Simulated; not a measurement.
# Nd4Cu4Si4, r2SCAN: a self-consistent calculation at fixed positions

Program: an electronic-structure code (development build), plane waves with its own PAW datasets. The cell matches entry 1542215 of the Crystallography Open Database, at 0.966 times its volume per atom.

## Input

Lengths are in Å, energies in eV and positions fractional. Keys for the starting density, mixing and convergence are left out.

```yaml
crystal:
  lattice:
    - [4.16180445, 0.0, 7.73245473]
    - [-2.08090222, 3.60423139, 0.0]
    - [4.16180445, 0.0, -7.73245473]
  atoms:
    - { symbol: Nd, position: [0.0, 0.0, 0.0], spin: 3.0 }
    - { symbol: Nd, position: [0.5, 0.0, 0.5], spin: -3.0 }
    - { symbol: Nd, position: [0.25, 0.0, 0.75], spin: 3.0 }
    - { symbol: Nd, position: [0.75, 0.0, 0.25], spin: -3.0 }
    - { symbol: Cu, position: [0.29165, 0.6667, 0.04165], spin: 1.0 }
    - { symbol: Cu, position: [0.79165, 0.6667, 0.54165], spin: -1.0 }
    - { symbol: Cu, position: [0.2083, 0.3333, 0.4583], spin: 1.0 }
    - { symbol: Cu, position: [0.7083, 0.3333, 0.9583], spin: -1.0 }
    - { symbol: Si, position: [0.04165, 0.6667, 0.29165], spin: 0.0 }
    - { symbol: Si, position: [0.54165, 0.6667, 0.79165], spin: 0.0 }
    - { symbol: Si, position: [0.4583, 0.3333, 0.2083], spin: 0.0 }
    - { symbol: Si, position: [0.9583, 0.3333, 0.7083], spin: 0.0 }
kpoints:
  mp_grid: { grid: [3, 5, 3], shift: [0.5, 0.5, 0.5] }
magnetization:
  spin_polarized: true
scf:
  occupations: { method: fermi_dirac }
hamiltonian:
  pseudopotentials: { kind: paw }
  xc: r2scan
basis:
  ecutwfc: 500
```

## Result

- Free energy: -58470.1660 eV per cell, -4872.5138 eV per atom (its zero depends on the PAW datasets)
- Energy extrapolated to zero smearing: -58470.1148 eV per cell
- Valence electrons: 148
- k-points at the start of the run: 23
- Spin: collinear
- Total spin moment of the cell: about 0.0 μB

Electrons near each atom are the smooth valence density's integral over a sphere (radii in Å: Nd 1.40, Cu 1.40, Si 1.40). The spheres may overlap, only waves up to 11 Å⁻¹ are summed, and the values aren't ionic charges. The spin moments are the program's own, from other spheres that don't overlap.

| Atom | Electrons | Spin moment, μB |
|---|---|---|
| Nd 1 | 11.55 | 3.11 |
| Nd 2 | 11.55 | -3.11 |
| Nd 3 | 11.55 | 3.11 |
| Nd 4 | 11.55 | -3.11 |
| Cu 5 | 18.81 | 0.00 |
| Cu 6 | 18.81 | 0.00 |
| Cu 7 | 18.81 | 0.00 |
| Cu 8 | 18.81 | 0.00 |
| Si 9 | 3.49 | 0.00 |
| Si 10 | 3.49 | 0.00 |
| Si 11 | 3.49 | 0.01 |
| Si 12 | 3.49 | -0.01 |

Long-wave Fourier components of the smooth valence density, as its integral over the cell times exp(-iG·r), in electrons:

| h k l | d, Å | Re | Im |
|---|---|---|---|
| 2 0 -2 | 3.866 | -37.9 | 0.00 |
| 0 1 0 | 3.604 | -2.93 | 0.00 |
| 1 0 1 | 3.604 | -2.96 | -0.01 |
| 1 -1 1 | 3.604 | -2.95 | -0.01 |
| 1 1 -1 | 3.267 | 47.5 | 0.00 |
| 1 -1 -1 | 3.267 | -47.5 | 0.00 |
| 0 0 2 | 3.267 | 47.5 | 0.02 |
| 2 0 0 | 3.267 | -47.5 | -0.02 |
| 0 1 -2 | 3.267 | -47.5 | 0.01 |
| 2 -1 0 | 3.267 | 47.5 | 0.01 |
| 2 1 -2 | 2.636 | 50.5 | 0.00 |
| 2 -1 -2 | 2.636 | 50.5 | 0.00 |
| 1 0 -3 | 2.636 | 50.5 | -0.01 |
| 3 0 -1 | 2.636 | 50.5 | 0.01 |

This state isn't known to be the ground state. An open f shell has many self-consistent states, and a run often ends in a higher one.
